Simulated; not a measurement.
# BaTiO3, BLYP: a self-consistent calculation at fixed positions

Program: an electronic-structure code (development build), plane waves with its own PAW datasets. The cell matches entry 1507756 of the Crystallography Open Database, at 0.986 times its volume per atom.

## Input

Lengths are in Å, energies in eV and positions fractional. Keys for the starting density, mixing and convergence are left out.

```yaml
crystal:
  lattice:
    - [3.98148001, 0.0, 0.0]
    - [0.0, 3.98148001, 0.0]
    - [0.0, 0.0, 3.99850126]
  atoms:
    - { symbol: Ba, position: [0.0, 0.0, 0.0] }
    - { symbol: Ti, position: [0.5, 0.5, 0.482] }
    - { symbol: O, position: [0.5, 0.5, 0.016] }
    - { symbol: O, position: [0.5, 0.0, 0.515] }
    - { symbol: O, position: [0.0, 0.5, 0.515] }
kpoints:
  mp_grid: { grid: [5, 5, 5], shift: [0.0, 0.0, 0.5] }
magnetization:
  spin_polarized: false
scf:
  occupations: { method: cold, width: 0.0189 }
  lower_state_search: "off"
hamiltonian:
  pseudopotentials: { kind: paw }
  xc: blyp
basis:
  ecutwfc: 420
```

## Result

- Free energy: -10190.6797 eV per cell, -2038.1359 eV per atom (its zero depends on the PAW datasets)
- Energy extrapolated to zero smearing: -10190.6797 eV per cell
- Valence electrons: 40
- k-points at the start of the run: 18
- Spin: not polarised

Electrons near each atom are the smooth valence density's integral over a sphere (radii in Å: Ba 1.40, Ti 1.40, O 0.95). The spheres may overlap, only waves up to 11 Å⁻¹ are summed, and the values aren't ionic charges.

| Atom | Electrons |
|---|---|
| Ba 1 | 7.46 |
| Ti 2 | 11.82 |
| O 3 | 5.74 |
| O 4 | 5.73 |
| O 5 | 5.73 |

Long-wave Fourier components of the smooth valence density, as its integral over the cell times exp(-iG·r), in electrons:

| h k l | d, Å | Re | Im |
|---|---|---|---|
| 0 0 1 | 3.998 | -8.48 | -0.54 |
| 0 1 0 | 3.982 | -8.53 | 0.00 |
| 1 0 0 | 3.982 | -8.53 | 0.00 |
| 0 1 1 | 2.821 | 5.51 | 1.23 |
| 0 1 -1 | 2.821 | 5.51 | -1.23 |
| 1 0 1 | 2.821 | 5.51 | 1.23 |
| 1 0 -1 | 2.821 | 5.51 | -1.23 |
| 1 1 0 | 2.815 | 5.50 | 0.00 |
| 1 -1 0 | 2.815 | 5.50 | 0.00 |
| 1 1 1 | 2.302 | 7.05 | -1.71 |
| 1 1 -1 | 2.302 | 7.05 | 1.71 |
| 1 -1 1 | 2.302 | 7.05 | -1.71 |
| 1 -1 -1 | 2.302 | 7.05 | 1.71 |
| 0 0 2 | 1.999 | 14.6 | -0.72 |

This state isn't known to be the ground state.
